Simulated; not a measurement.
# Ag4Ni2O8, revPBE: a self-consistent calculation at fixed positions

Program: an electronic-structure code (development build), plane waves with its own PAW datasets. The cell is a known structure type with other elements put in, at an estimated volume. It was generated, and needn't be a real material.

## Input

Lengths are in Å, energies in eV and positions fractional. Keys for the starting density, mixing and convergence are left out.

```yaml
crystal:
  lattice:
    - [0.0, 4.62597142, 4.62597142]
    - [4.62597142, 0.0, 4.62597142]
    - [4.62597142, 4.62597142, 0.0]
  atoms:
    - { symbol: Ag, position: [0.5, 0.5, 0.5] }
    - { symbol: Ag, position: [0.0, 0.5, 0.5] }
    - { symbol: Ag, position: [0.5, 0.5, 0.0] }
    - { symbol: Ag, position: [0.5, 0.0, 0.5] }
    - { symbol: Ni, position: [0.125, 0.125, 0.125] }
    - { symbol: Ni, position: [0.875, 0.875, 0.875] }
    - { symbol: O, position: [0.23064, 0.23064, 0.23064] }
    - { symbol: O, position: [0.19192, 0.76936, 0.76936] }
    - { symbol: O, position: [0.23064, 0.23064, 0.80808] }
    - { symbol: O, position: [0.76936, 0.19192, 0.76936] }
    - { symbol: O, position: [0.80808, 0.23064, 0.23064] }
    - { symbol: O, position: [0.76936, 0.76936, 0.76936] }
    - { symbol: O, position: [0.23064, 0.80808, 0.23064] }
    - { symbol: O, position: [0.76936, 0.76936, 0.19192] }
kpoints:
  mp_grid: { grid: [4, 4, 4], shift: [0.0, 0.0, 0.0] }
magnetization:
  spin_polarized: false
scf:
  occupations: { method: cold, width: 0.0571 }
  lower_state_search: "off"
hamiltonian:
  pseudopotentials: { kind: paw }
  xc: revpbe
basis:
  ecutwfc: 420
```

## Result

- Free energy: -46602.0501 eV per cell, -3328.7179 eV per atom (its zero depends on the PAW datasets)
- Energy extrapolated to zero smearing: -46602.0495 eV per cell
- Valence electrons: 160
- k-points at the start of the run: 8
- Spin: not polarised

Electrons near each atom are the smooth valence density's integral over a sphere (radii in Å: Ag 1.40, Ni 1.38, O 0.95). The spheres may overlap, only waves up to 11 Å⁻¹ are summed, and the values aren't ionic charges.

| Atom | Electrons |
|---|---|
| Ag 1 | 17.76 |
| Ag 2 | 17.76 |
| Ag 3 | 17.76 |
| Ag 4 | 17.76 |
| Ni 5 | 19.87 |
| Ni 6 | 19.87 |
| O 7 | 5.55 |
| O 8 | 5.55 |
| O 9 | 5.55 |
| O 10 | 5.55 |
| O 11 | 5.55 |
| O 12 | 5.55 |
| O 13 | 5.55 |
| O 14 | 5.55 |

Long-wave Fourier components of the smooth valence density, as its integral over the cell times exp(-iG·r), in electrons:

| h k l | d, Å | Re | Im |
|---|---|---|---|
| 0 1 0 | 5.342 | -2.16 | 0.00 |
| 1 0 0 | 5.342 | -2.16 | 0.00 |
| 1 1 1 | 5.342 | 2.16 | 0.00 |
| 0 0 1 | 5.342 | -2.16 | 0.00 |
| 1 -1 0 | 3.271 | 29.6 | 0.00 |
| 1 2 1 | 3.271 | -29.6 | 0.00 |
| 2 1 1 | 3.271 | -29.6 | 0.00 |
| 0 1 -1 | 3.271 | 29.6 | 0.00 |
| 1 0 -1 | 3.271 | 29.6 | 0.00 |
| 1 1 2 | 3.271 | -29.6 | 0.00 |
| 0 2 1 | 2.790 | -44.2 | 0.00 |
| 1 -1 1 | 2.790 | 44.2 | 0.00 |
| 1 -1 -1 | 2.790 | 44.2 | 0.00 |
| 2 0 1 | 2.790 | -44.2 | 0.00 |

This state isn't known to be the ground state.
